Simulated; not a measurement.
# Cs2Br6Re, B3LYP: a self-consistent calculation at fixed positions

Program: an electronic-structure code (development build), plane waves with its own PAW datasets. The cell is a known structure type with other elements put in, at an estimated volume. It was generated, and needn't be a real material.

## Input

Lengths are in Å, energies in eV and positions fractional. Keys for the starting density, mixing and convergence are left out.

```yaml
crystal:
  lattice:
    - [0.0, 5.315138, 5.315138]
    - [5.315138, 0.0, 5.315138]
    - [5.315138, 5.315138, 0.0]
  atoms:
    - { symbol: Cs, position: [0.25, 0.25, 0.25] }
    - { symbol: Cs, position: [0.75, 0.75, 0.75] }
    - { symbol: Br, position: [0.7698, 0.2302, 0.2302] }
    - { symbol: Br, position: [0.2302, 0.7698, 0.2302] }
    - { symbol: Br, position: [0.2302, 0.7698, 0.7698] }
    - { symbol: Br, position: [0.7698, 0.2302, 0.7698] }
    - { symbol: Br, position: [0.2302, 0.2302, 0.7698] }
    - { symbol: Br, position: [0.7698, 0.7698, 0.2302] }
    - { symbol: Re, position: [0.0, 0.0, 0.0] }
kpoints:
  mp_grid: { grid: [2, 2, 2], shift: [0, 0, 0] }
magnetization:
  spin_polarized: false
scf:
  occupations: { method: cold, width: 0.1205 }
hamiltonian:
  pseudopotentials: { kind: paw }
  xc: b3lyp
basis:
  ecutwfc: 420
```

## Result

The hybrid ran on the mesh above. Its free energy and density were then corrected to a 3×3×3 mesh, by adding the change that a BLYP run showed between the two meshes.

- Free energy: -39026.5224 eV per cell, -4336.2803 eV per atom (its zero depends on the PAW datasets)
- Valence electrons: 75
- k-points at the start of the run: 3
- Spin: not polarised

Electrons near each atom are the smooth valence density's integral over a sphere (radii in Å: Cs 1.40, Br 1.40, Re 1.40). The spheres may overlap, only waves up to 11 Å⁻¹ are summed, and the values aren't ionic charges.

| Atom | Electrons |
|---|---|
| Cs 1 | 6.68 |
| Cs 2 | 6.68 |
| Br 3 | 6.18 |
| Br 4 | 6.18 |
| Br 5 | 6.18 |
| Br 6 | 6.18 |
| Br 7 | 6.18 |
| Br 8 | 6.18 |
| Re 9 | 13.70 |

Long-wave Fourier components of the smooth valence density, as its integral over the cell times exp(-iG·r), in electrons:

| h k l | d, Å | Re | Im |
|---|---|---|---|
| 0 0 1 | 6.137 | 16.9 | 0.00 |
| 0 1 0 | 6.137 | 16.9 | 0.00 |
| 1 0 0 | 6.137 | 16.9 | 0.00 |
| 1 1 1 | 6.137 | 16.9 | 0.00 |
| 0 1 1 | 5.315 | 10.8 | 0.00 |
| 1 0 1 | 5.315 | 10.8 | 0.00 |
| 1 1 0 | 5.315 | 10.8 | 0.00 |
| 0 1 -1 | 3.758 | 10.9 | 0.00 |
| 1 0 -1 | 3.758 | 10.9 | 0.00 |
| 1 1 2 | 3.758 | 10.9 | 0.00 |
| 1 -1 0 | 3.758 | 10.9 | 0.00 |
| 1 2 1 | 3.758 | 10.9 | 0.00 |
| 2 1 1 | 3.758 | 10.9 | 0.00 |
| 0 1 2 | 3.205 | 7.93 | 0.00 |

This state isn't known to be the ground state.
